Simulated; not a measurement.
# Hg2Ti4S8, PBE: a self-consistent calculation at fixed positions

Program: an electronic-structure code (development build), plane waves with its own PAW datasets. The cell is a known structure type with other elements put in, then strained and with its atoms displaced. It was generated, and needn't be a real material.

## Input

Lengths are in Å, energies in eV and positions fractional. Keys for the starting density, mixing and convergence are left out.

```yaml
crystal:
  lattice:
    - [-0.081667, 5.029231, 5.305955]
    - [5.284025, -0.069883, 5.294171]
    - [5.345765, 5.079186, -0.131622]
  atoms:
    - { symbol: Hg, position: [0.128596, 0.134406, 0.120876] }
    - { symbol: Hg, position: [0.871095, 0.864345, 0.879853] }
    - { symbol: Ti, position: [0.499617, 0.493515, 0.498313] }
    - { symbol: Ti, position: [0.9851, 0.499161, 0.507613] }
    - { symbol: Ti, position: [0.492653, 0.500894, 0.996615] }
    - { symbol: Ti, position: [0.497309, 0.018771, 0.493366] }
    - { symbol: S, position: [0.257702, 0.248671, 0.258169] }
    - { symbol: S, position: [0.256291, 0.750892, 0.748152] }
    - { symbol: S, position: [0.246635, 0.255761, 0.730168] }
    - { symbol: S, position: [0.741527, 0.2503, 0.755023] }
    - { symbol: S, position: [0.748608, 0.253332, 0.239692] }
    - { symbol: S, position: [0.747511, 0.740905, 0.73384] }
    - { symbol: S, position: [0.248111, 0.737222, 0.263271] }
    - { symbol: S, position: [0.738681, 0.728812, 0.274335] }
kpoints:
  mp_grid: { grid: [3, 3, 3], shift: [0.5, 0.0, 0.5] }
magnetization:
  spin_polarized: false
scf:
  occupations: { method: fermi_dirac }
  lower_state_search: "off"
hamiltonian:
  pseudopotentials: { kind: paw }
  xc: pbe
basis:
  ecutwfc: 420
```

## Result

- Free energy: -44853.8929 eV per cell, -3203.8495 eV per atom (its zero depends on the PAW datasets)
- Energy extrapolated to zero smearing: -44853.6951 eV per cell
- Valence electrons: 136
- k-points at the start of the run: 14
- Spin: not polarised

Electrons near each atom are the smooth valence density's integral over a sphere (radii in Å: Hg 1.40, Ti 1.40, S 1.32). The spheres may overlap, only waves up to 11 Å⁻¹ are summed, and the values aren't ionic charges.

| Atom | Electrons |
|---|---|
| Hg 1 | 18.93 |
| Hg 2 | 18.88 |
| Ti 3 | 10.68 |
| Ti 4 | 10.73 |
| Ti 5 | 10.65 |
| Ti 6 | 10.71 |
| S 7 | 5.52 |
| S 8 | 5.41 |
| S 9 | 5.43 |
| S 10 | 5.42 |
| S 11 | 5.44 |
| S 12 | 5.46 |
| S 13 | 5.38 |
| S 14 | 5.41 |

Long-wave Fourier components of the smooth valence density, as its integral over the cell times exp(-iG·r), in electrons:

| h k l | d, Å | Re | Im |
|---|---|---|---|
| 0 0 1 | 6.171 | 2.80 | 0.14 |
| 1 0 0 | 6.092 | 2.59 | 0.30 |
| 0 1 0 | 6.082 | 0.99 | -1.58 |
| 1 1 1 | 5.972 | -3.70 | 0.01 |
| 1 1 0 | 5.363 | -2.73 | 0.22 |
| 0 1 1 | 5.354 | -1.10 | 0.07 |
| 1 0 1 | 5.088 | 0.18 | 0.25 |
| 1 0 -1 | 3.841 | 29.4 | -1.31 |
| 1 2 1 | 3.739 | -28.8 | -1.82 |
| 0 1 -1 | 3.735 | 29.0 | 1.01 |
| 1 -1 0 | 3.696 | 28.7 | -2.17 |
| 1 1 2 | 3.680 | -28.9 | 2.25 |
| 2 1 1 | 3.650 | -28.4 | -0.05 |
| 1 1 -1 | 3.261 | 33.1 | 0.18 |

This state isn't known to be the ground state.
